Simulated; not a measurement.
# RbZn4Si3, r2SCAN: a self-consistent calculation at fixed positions

Program: an electronic-structure code (development build), plane waves with its own PAW datasets. The cell is a crystal's, with a point defect. It was generated, and needn't be a real material.

## Input

Lengths are in Å, energies in eV and positions fractional. Keys for the starting density, mixing and convergence are left out.

```yaml
crystal:
  lattice:
    - [3.990711, -0.004851, 0.008426]
    - [-0.004851, 4.007972, -0.017197]
    - [0.020916, -0.04269, 9.918495]
  atoms:
    - { symbol: Rb, position: [0.037276, 0.020462, 0.49589] }
    - { symbol: Zn, position: [0.971239, 0.465354, 0.149167] }
    - { symbol: Si, position: [0.489883, 0.971911, 0.158506] }
    - { symbol: Zn, position: [0.901215, 0.477036, 0.856784] }
    - { symbol: Zn, position: [0.504159, 0.947999, 0.824313] }
    - { symbol: Si, position: [0.519096, 0.472533, 0.313921] }
    - { symbol: Zn, position: [0.437704, 0.395421, 0.753627] }
    - { symbol: Si, position: [0.984661, 0.972398, 0.013858] }
kpoints:
  mp_grid: { grid: [5, 5, 2], shift: [0.0, 0.5, 0.0] }
magnetization:
  spin_polarized: false
scf:
  occupations: { method: cold, width: 0.0933 }
  lower_state_search: "off"
hamiltonian:
  pseudopotentials: { kind: paw }
  xc: r2scan
basis:
  ecutwfc: 500
```

## Result

- Free energy: -18494.4251 eV per cell, -2311.8031 eV per atom (its zero depends on the PAW datasets)
- Energy extrapolated to zero smearing: -18494.4245 eV per cell
- Valence electrons: 69
- k-points at the start of the run: 26
- Spin: not polarised

Electrons near each atom are the smooth valence density's integral over a sphere (radii in Å: Rb 1.40, Zn 1.40, Si 1.40). The spheres may overlap, only waves up to 11 Å⁻¹ are summed, and the values aren't ionic charges.

| Atom | Electrons |
|---|---|
| Rb 1 | 7.49 |
| Zn 2 | 11.51 |
| Si 3 | 3.32 |
| Zn 4 | 11.66 |
| Zn 5 | 11.83 |
| Si 6 | 3.29 |
| Zn 7 | 11.99 |
| Si 8 | 3.57 |

Long-wave Fourier components of the smooth valence density, as its integral over the cell times exp(-iG·r), in electrons:

| h k l | d, Å | Re | Im |
|---|---|---|---|
| 0 0 1 | 9.918 | 15.3 | 14.8 |
| 0 0 2 | 4.959 | -15.9 | 8.53 |
| 0 1 0 | 4.008 | -10.1 | -6.67 |
| 1 0 0 | 3.991 | 2.30 | 2.93 |
| 0 1 -1 | 3.727 | -11.7 | -0.16 |
| 1 0 1 | 3.708 | 2.71 | -10.0 |
| 0 1 1 | 3.705 | -6.75 | 1.01 |
| 1 0 -1 | 3.697 | 1.66 | 21.3 |
| 0 0 3 | 3.306 | -29.1 | -10.1 |
| 0 1 -2 | 3.130 | 14.4 | 0.26 |
| 1 0 2 | 3.115 | 12.1 | -7.81 |
| 0 1 2 | 3.104 | 10.1 | 8.12 |
| 1 0 -2 | 3.103 | 19.0 | 8.93 |
| 1 -1 0 | 2.831 | -10.5 | -3.44 |

This state isn't known to be the ground state.
